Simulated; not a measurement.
# TlBr, LDA: a self-consistent calculation at fixed positions

Program: an electronic-structure code (development build), plane waves with its own PAW datasets. The cell is strained, with displaced atoms. It was generated, and needn't be a real material.

## Input

Lengths are in Å, energies in eV and positions fractional. Keys for the starting density, mixing and convergence are left out.

```yaml
crystal:
  lattice:
    - [3.999928, 0.001296, 0.009274]
    - [0.001296, 4.074456, -0.071778]
    - [0.009274, -0.071778, 3.986195]
  atoms:
    - { symbol: Tl, position: [0.08465, 0.002832, 0.136182] }
    - { symbol: Br, position: [0.48676, 0.540306, 0.633084] }
kpoints:
  mp_grid: { grid: [5, 5, 5], shift: [0.5, 0.0, 0.5] }
magnetization:
  spin_polarized: false
scf:
  occupations: { method: fermi_dirac }
  lower_state_search: "off"
hamiltonian:
  pseudopotentials: { kind: paw }
  xc: lda
basis:
  ecutwfc: 420
```

## Result

- Free energy: -13841.8294 eV per cell, -6920.9147 eV per atom (its zero depends on the PAW datasets)
- Energy extrapolated to zero smearing: -13841.8294 eV per cell
- Valence electrons: 20
- k-points at the start of the run: 63
- Spin: not polarised

Electrons near each atom are the smooth valence density's integral over a sphere (radii in Å: Tl 1.40, Br 1.40). The spheres may overlap, only waves up to 11 Å⁻¹ are summed, and the values aren't ionic charges.

| Atom | Electrons |
|---|---|
| Tl 1 | 11.13 |
| Br 2 | 6.00 |

Long-wave Fourier components of the smooth valence density, as its integral over the cell times exp(-iG·r), in electrons:

| h k l | d, Å | Re | Im |
|---|---|---|---|
| 0 1 0 | 4.072 | 4.65 | 0.94 |
| 1 0 0 | 4.000 | 3.31 | -4.81 |
| 0 0 1 | 3.984 | 2.87 | -3.44 |
| 0 1 -1 | 2.900 | 6.70 | 6.41 |
| 1 1 0 | 2.855 | 8.14 | -3.85 |
| 1 -1 0 | 2.853 | 8.14 | -2.33 |
| 1 0 1 | 2.829 | 3.05 | -8.10 |
| 1 0 -1 | 2.816 | 7.62 | 4.07 |
| 0 1 1 | 2.799 | 5.24 | -7.10 |
| 1 -1 1 | 2.351 | -0.29 | -4.27 |
| 1 1 -1 | 2.345 | 3.67 | 0.61 |
| 1 1 1 | 2.297 | 0.07 | -3.68 |
| 1 -1 -1 | 2.289 | 4.07 | 0.39 |
| 0 2 0 | 2.036 | 4.67 | -0.55 |

This state isn't known to be the ground state.
